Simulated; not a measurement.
# Ge2UCo2, PBE: a self-consistent calculation at fixed positions

Program: an electronic-structure code (development build), plane waves with its own PAW datasets. The cell matches entry 1540087 of the Crystallography Open Database, at 1.046 times its volume per atom.

## Input

Lengths are in Å, energies in eV and positions fractional. Keys for the starting density, mixing and convergence are left out.

```yaml
crystal:
  lattice:
    - [-2.03437766, 2.03437766, 4.99559503]
    - [2.03437766, -2.03437766, 4.99559503]
    - [2.03437766, 2.03437766, -4.99559503]
  atoms:
    - { symbol: Ge, position: [0.376, 0.376, 0.0] }
    - { symbol: Ge, position: [0.624, 0.624, 0.0] }
    - { symbol: U, position: [0.0, 0.0, 0.0] }
    - { symbol: Co, position: [0.75, 0.25, 0.5] }
    - { symbol: Co, position: [0.25, 0.75, 0.5] }
kpoints:
  mp_grid: { grid: [5, 5, 6], shift: [0.5, 0.5, 0.0] }
magnetization:
  spin_polarized: true
scf:
  occupations: { method: fermi_dirac }
hamiltonian:
  pseudopotentials: { kind: paw }
  xc: pbe
basis:
  ecutwfc: 420
```

## Result

- Free energy: -32934.4349 eV per cell, -6586.8870 eV per atom (its zero depends on the PAW datasets)
- Energy extrapolated to zero smearing: -32934.3023 eV per cell
- Valence electrons: 76
- k-points at the start of the run: 48
- Spin: collinear
- Total spin moment of the cell: about 0.4 μB

Electrons near each atom are the smooth valence density's integral over a sphere (radii in Å: Ge 1.40, U 1.40, Co 1.39). The spheres may overlap, only waves up to 11 Å⁻¹ are summed, and the values aren't ionic charges. The spin moments are the program's own, from other spheres that don't overlap.

| Atom | Electrons | Spin moment, μB |
|---|---|---|
| Ge 1 | 13.43 | -0.01 |
| Ge 2 | 13.43 | -0.01 |
| U 3 | 10.93 | 1.93 |
| Co 4 | 16.87 | -0.91 |
| Co 5 | 16.87 | -0.91 |

Long-wave Fourier components of the smooth valence density, as the integral over the cell of the density times exp(-iG·r), in electrons:

| h k l | d, Å | Re | Im |
|---|---|---|---|
| 1 1 -1 | 4.996 | -20.3 | 0.00 |
| 0 1 0 | 3.768 | -7.98 | 0.00 |
| 0 1 -1 | 3.768 | -7.98 | 0.00 |
| 1 0 0 | 3.768 | -7.98 | 0.00 |
| 1 0 -1 | 3.768 | -7.98 | 0.00 |
| 0 0 1 | 2.877 | -0.82 | 0.00 |
| 1 -1 0 | 2.877 | -0.82 | 0.00 |
| 1 2 -1 | 2.577 | 16.3 | 0.00 |
| 1 2 -2 | 2.577 | 16.3 | 0.00 |
| 2 1 -2 | 2.577 | 16.3 | 0.00 |
| 2 1 -1 | 2.577 | 16.3 | 0.00 |
| 2 2 -2 | 2.498 | 9.03 | 0.00 |
| 0 2 -1 | 2.493 | 26.6 | 0.00 |
| 1 1 0 | 2.493 | 26.6 | 0.00 |

This state isn't known to be the ground state. An open f shell has many self-consistent states, and a run often ends in a higher one.
